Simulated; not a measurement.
# Te8Li16, PBE: a self-consistent calculation at fixed positions

Program: an electronic-structure code (development build), plane waves with its own PAW datasets. The cell is a slab in vacuum. It was generated, and needn't be a real material.

## Input

Lengths are in Å, energies in eV and positions fractional. Keys for the starting density, mixing and convergence are left out.

```yaml
crystal:
  lattice:
    - [4.540836, 0.0, 0.0]
    - [2.237314, 3.963094, 0.0]
    - [0.0, 0.0, 45.25428602]
  atoms:
    - { symbol: Te, position: [0.188591, 0.192693, 0.21187184] }
    - { symbol: Te, position: [0.566985, 0.497898, 0.29263751] }
    - { symbol: Te, position: [0.825922, 0.863397, 0.38164508] }
    - { symbol: Te, position: [0.122998, 0.164087, 0.46302294] }
    - { symbol: Te, position: [0.502779, 0.525877, 0.54561299] }
    - { symbol: Te, position: [0.770161, 0.890796, 0.62599196] }
    - { symbol: Te, position: [0.192009, 0.183917, 0.71147775] }
    - { symbol: Te, position: [0.578581, 0.480366, 0.79628215] }
    - { symbol: Li, position: [0.501702, 0.475357, 0.23870038] }
    - { symbol: Li, position: [0.733881, 0.854849, 0.32069777] }
    - { symbol: Li, position: [0.167825, 0.218591, 0.39972371] }
    - { symbol: Li, position: [0.5878, 0.420578, 0.48797417] }
    - { symbol: Li, position: [0.845083, 0.846113, 0.57006518] }
    - { symbol: Li, position: [0.086487, 0.24545, 0.65049381] }
    - { symbol: Li, position: [0.433961, 0.462249, 0.72615183] }
    - { symbol: Li, position: [0.813244, 0.860184, 0.81217249] }
    - { symbol: Li, position: [0.831667, 0.832819, 0.18782751] }
    - { symbol: Li, position: [0.298255, 0.113766, 0.28140054] }
    - { symbol: Li, position: [0.505131, 0.476374, 0.36142212] }
    - { symbol: Li, position: [0.788059, 0.851004, 0.44207788] }
    - { symbol: Li, position: [0.258453, 0.143192, 0.52799432] }
    - { symbol: Li, position: [0.489307, 0.549346, 0.6019745] }
    - { symbol: Li, position: [0.890381, 0.890953, 0.68888577] }
    - { symbol: Li, position: [0.184731, 0.213611, 0.77479652] }
kpoints:
  mp_grid: { grid: [5, 5, 1], shift: [0.5, 0.0, 0.0] }
magnetization:
  spin_polarized: false
scf:
  occupations: { method: fermi_dirac, width: 0.0537 }
  lower_state_search: "off"
hamiltonian:
  pseudopotentials: { kind: paw }
  xc: pbe
efield:
  axis: 3
  dipole_correction: true
basis:
  ecutwfc: 420
```

## Result

- Free energy: -59136.1104 eV per cell, -2464.0046 eV per atom (its zero depends on the PAW datasets)
- Energy extrapolated to zero smearing: -59136.1092 eV per cell
- Valence electrons: 176
- k-points at the start of the run: 13
- Spin: not polarised

Electrons near each atom are the smooth valence density's integral over a sphere (radii in Å: Te 1.40, Li 1.40). The spheres may overlap, only waves up to 11 Å⁻¹ are summed, and the values aren't ionic charges.

| Atom | Electrons |
|---|---|
| Te 1 | 14.19 |
| Te 2 | 14.30 |
| Te 3 | 14.27 |
| Te 4 | 14.25 |
| Te 5 | 14.30 |
| Te 6 | 14.25 |
| Te 7 | 14.33 |
| Te 8 | 14.25 |
| Li 9 | 2.76 |
| Li 10 | 2.74 |
| Li 11 | 2.68 |
| Li 12 | 2.80 |
| Li 13 | 2.74 |
| Li 14 | 2.61 |
| Li 15 | 3.01 |
| Li 16 | 2.68 |
| Li 17 | 2.47 |
| Li 18 | 2.79 |
| Li 19 | 2.63 |
| Li 20 | 2.68 |
| Li 21 | 2.71 |
| Li 22 | 2.75 |
| Li 23 | 2.69 |
| Li 24 | 2.67 |

Long-wave Fourier components of the smooth valence density, as its integral over the cell times exp(-iG·r), in electrons:

| h k l | d, Å | Re | Im |
|---|---|---|---|
| 0 0 1 | 45.254 | -73.9 | 2.00 |
| 0 0 2 | 22.627 | -35.8 | 0.76 |
| 0 0 3 | 15.085 | -1.17 | 1.21 |
| 0 0 4 | 11.314 | 20.1 | -2.38 |
| 0 0 5 | 9.051 | 18.7 | -2.73 |
| 0 0 6 | 7.542 | -3.01 | 0.17 |
| 0 0 7 | 6.465 | -11.3 | 4.97 |
| 0 0 8 | 5.657 | -16.4 | 1.56 |
| 0 0 9 | 5.028 | -5.49 | -3.65 |
| 0 0 10 | 4.525 | 29.5 | -2.03 |
| 0 0 11 | 4.114 | 37.8 | -9.03 |
| 0 1 0 | 3.963 | -1.88 | -16.1 |
| 1 0 0 | 3.954 | -11.0 | 4.70 |
| 0 1 1 | 3.948 | -6.46 | -4.51 |

This state isn't known to be the ground state.
